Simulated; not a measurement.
# Li2La2Ti2O8, PBE: a self-consistent calculation at fixed positions

Program: an electronic-structure code (development build), plane waves with its own PAW datasets. The cell matches entry 1544429 of the Crystallography Open Database, at 0.976 times its volume per atom.

## Input

Lengths are in Å, energies in eV and positions fractional. Keys for the starting density, mixing and convergence are left out.

```yaml
crystal:
  lattice:
    - [3.741248, 0.0, 0.0]
    - [0.0, 3.741248, 0.0]
    - [0.0, 0.0, 11.985027]
  atoms:
    - { symbol: Li, position: [0.0, 0.0, 0.0] }
    - { symbol: Li, position: [0.5, 0.5, 0.0] }
    - { symbol: La, position: [0.0, 0.5, 0.3802] }
    - { symbol: La, position: [0.5, 0.0, 0.6198] }
    - { symbol: Ti, position: [0.0, 0.5, 0.795] }
    - { symbol: Ti, position: [0.5, 0.0, 0.205] }
    - { symbol: O, position: [0.0, 0.0, 0.757] }
    - { symbol: O, position: [0.5, 0.5, 0.757] }
    - { symbol: O, position: [0.5, 0.5, 0.243] }
    - { symbol: O, position: [0.0, 0.0, 0.243] }
    - { symbol: O, position: [0.0, 0.5, 0.582] }
    - { symbol: O, position: [0.5, 0.0, 0.418] }
    - { symbol: O, position: [0.0, 0.5, 0.941] }
    - { symbol: O, position: [0.5, 0.0, 0.059] }
kpoints:
  mp_grid: { grid: [5, 5, 2], shift: [0.0, 0.0, 0.0] }
magnetization:
  spin_polarized: false
scf:
  occupations: { method: fermi_dirac }
  lower_state_search: "off"
hamiltonian:
  pseudopotentials: { kind: paw }
  xc: pbe
basis:
  ecutwfc: 420
```

## Result

- Free energy: -22471.1569 eV per cell, -1605.0826 eV per atom (its zero depends on the PAW datasets)
- Energy extrapolated to zero smearing: -22471.1569 eV per cell
- Valence electrons: 100
- k-points at the start of the run: 12
- Spin: not polarised

Electrons near each atom are the smooth valence density's integral over a sphere (radii in Å: Li 1.40, La 1.40, Ti 1.40, O 0.95). The spheres may overlap, only waves up to 11 Å⁻¹ are summed, and the values aren't ionic charges.

| Atom | Electrons |
|---|---|
| Li 1 | 3.47 |
| Li 2 | 3.47 |
| La 3 | 8.27 |
| La 4 | 8.27 |
| Ti 5 | 12.41 |
| Ti 6 | 12.41 |
| O 7 | 5.79 |
| O 8 | 5.79 |
| O 9 | 5.79 |
| O 10 | 5.79 |
| O 11 | 5.63 |
| O 12 | 5.63 |
| O 13 | 5.78 |
| O 14 | 5.78 |

Long-wave Fourier components of the smooth valence density, as its integral over the cell times exp(-iG·r), in electrons:

| h k l | d, Å | Re | Im |
|---|---|---|---|
| 0 0 1 | 11.985 | -0.98 | 0.00 |
| 0 0 2 | 5.992 | -19.4 | 0.00 |
| 0 0 3 | 3.995 | 0.59 | 0.00 |
| 0 1 1 | 3.571 | 0.00 | -16.9 |
| 0 1 -1 | 3.571 | 0.00 | 16.9 |
| 1 0 1 | 3.571 | 0.00 | 16.9 |
| 1 0 -1 | 3.571 | 0.00 | -16.9 |
| 0 1 2 | 3.174 | 0.00 | -15.2 |
| 0 1 -2 | 3.174 | 0.00 | 15.2 |
| 1 0 2 | 3.174 | 0.00 | 15.2 |
| 1 0 -2 | 3.174 | 0.00 | -15.2 |
| 0 0 4 | 2.996 | 16.3 | 0.00 |
| 0 1 3 | 2.731 | 0.00 | -2.12 |
| 0 1 -3 | 2.731 | 0.00 | 2.12 |

This state isn't known to be the ground state.
